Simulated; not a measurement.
# Na2S, PBE0: a self-consistent calculation at fixed positions

Program: an electronic-structure code (development build), plane waves with its own PAW datasets. The cell is a known structure type with other elements put in, at an estimated volume. It was generated, and needn't be a real material.

## Input

Lengths are in Å, energies in eV and positions fractional. Keys for the starting density, mixing and convergence are left out.

```yaml
crystal:
  lattice:
    - [0.0, 3.372259, 3.372259]
    - [3.372259, 0.0, 3.372259]
    - [3.372259, 3.372259, 0.0]
  atoms:
    - { symbol: Na, position: [0.25, 0.25, 0.25] }
    - { symbol: Na, position: [0.75, 0.75, 0.75] }
    - { symbol: S, position: [0.0, 0.0, 0.0] }
kpoints:
  mp_grid: { grid: [3, 3, 3], shift: [0, 0, 0] }
magnetization:
  spin_polarized: false
scf:
  occupations: { method: fermi_dirac, width: 0.0255 }
hamiltonian:
  pseudopotentials: { kind: paw }
  xc: pbe0
basis:
  ecutwfc: 420
```

## Result

The hybrid ran on the mesh above. Its free energy and density were then corrected to a 5×5×5 mesh, by adding the change that a PBE run showed between the two meshes.

- Free energy: -3879.5668 eV per cell, -1293.1889 eV per atom (its zero depends on the PAW datasets)
- Valence electrons: 24
- k-points at the start of the run: 4
- Spin: not polarised

Electrons near each atom are the smooth valence density's integral over a sphere (radii in Å: Na 1.40, S 1.32). The spheres may overlap, only waves up to 11 Å⁻¹ are summed, and the values aren't ionic charges.

| Atom | Electrons |
|---|---|
| Na 1 | 8.25 |
| Na 2 | 8.25 |
| S 3 | 5.28 |

Long-wave Fourier components of the smooth valence density, as its integral over the cell times exp(-iG·r), in electrons:

| h k l | d, Å | Re | Im |
|---|---|---|---|
| 1 1 1 | 3.894 | 3.94 | 0.00 |
| 0 0 1 | 3.894 | 3.94 | 0.00 |
| 0 1 0 | 3.894 | 3.94 | 0.00 |
| 1 0 0 | 3.894 | 3.94 | 0.00 |
| 0 1 1 | 3.372 | -10.7 | 0.00 |
| 1 0 1 | 3.372 | -10.7 | 0.00 |
| 1 1 0 | 3.372 | -10.7 | 0.00 |
| 1 1 2 | 2.385 | 13.4 | 0.00 |
| 1 2 1 | 2.385 | 13.4 | 0.00 |
| 1 -1 0 | 2.385 | 13.4 | 0.00 |
| 2 1 1 | 2.385 | 13.4 | 0.00 |
| 0 1 -1 | 2.385 | 13.4 | 0.00 |
| 1 0 -1 | 2.385 | 13.4 | 0.00 |
| 0 2 1 | 2.034 | 0.75 | 0.00 |

This state isn't known to be the ground state.
